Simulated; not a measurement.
# MgBrNi2, a composed functional: a self-consistent calculation at fixed positions

Program: an electronic-structure code (development build), plane waves with its own PAW datasets. The cell is a known structure type with other elements put in, then strained and with its atoms displaced. It was generated, and needn't be a real material.

## Input

Lengths are in Å, energies in eV and positions fractional. Keys for the starting density, mixing and convergence are left out.

```yaml
crystal:
  lattice:
    - [-0.06361, 3.074354, 3.022843]
    - [3.024243, -0.088535, 3.047767]
    - [2.91649, 2.991526, 0.019218]
  atoms:
    - { symbol: Mg, position: [0.457983, 0.55113, 0.478907] }
    - { symbol: Br, position: [0.970544, 0.992116, 0.946439] }
    - { symbol: Ni, position: [0.247028, 0.340873, 0.210158] }
    - { symbol: Ni, position: [0.785057, 0.703593, 0.793786] }
kpoints:
  mp_grid: { grid: [3, 3, 4], shift: [0, 0, 0] }
magnetization:
  spin_polarized: false
scf:
  occupations: { method: fermi_dirac }
hamiltonian:
  pseudopotentials: { kind: paw }
  xc:
    exchange: pbe
    correlation: pbe
    exx: { coeff: 0.423, omega: 0.305 }
basis:
  ecutwfc: 420
```

## Result

The hybrid ran on the mesh above. Its free energy and density were then corrected to a 5×5×5 mesh, by adding the change that a PBE run showed between the two meshes.

- Free energy: -16381.8579 eV per cell, -4095.4645 eV per atom (its zero depends on the PAW datasets)
- Valence electrons: 53
- k-points at the start of the run: 19
- Spin: not polarised

Electrons near each atom are the smooth valence density's integral over a sphere (radii in Å: Mg 1.40, Br 1.40, Ni 1.38). The spheres may overlap, only waves up to 11 Å⁻¹ are summed, and the values aren't ionic charges.

| Atom | Electrons |
|---|---|
| Mg 1 | 9.30 |
| Br 2 | 6.40 |
| Ni 3 | 17.83 |
| Ni 4 | 17.98 |

Long-wave Fourier components of the smooth valence density, as its integral over the cell times exp(-iG·r), in electrons:

| h k l | d, Å | Re | Im |
|---|---|---|---|
| 0 1 0 | 3.588 | -16.0 | 4.35 |
| 1 0 0 | 3.549 | -0.32 | -1.71 |
| 1 1 1 | 3.452 | -3.20 | 0.90 |
| 0 0 1 | 3.422 | 3.41 | 0.03 |
| 1 0 1 | 3.074 | -16.5 | 7.20 |
| 1 1 0 | 3.026 | -15.7 | 6.58 |
| 0 1 1 | 2.998 | -17.3 | 3.88 |
| 1 -1 0 | 2.209 | 25.9 | 4.32 |
| 0 1 -1 | 2.158 | 23.7 | -5.16 |
| 2 1 1 | 2.155 | 27.5 | -5.15 |
| 1 2 1 | 2.145 | 25.1 | -8.54 |
| 1 0 -1 | 2.114 | 28.7 | -1.31 |
| 1 1 2 | 2.088 | 27.0 | -3.78 |
| 1 -1 1 | 1.879 | 11.0 | -3.03 |

This state isn't known to be the ground state.
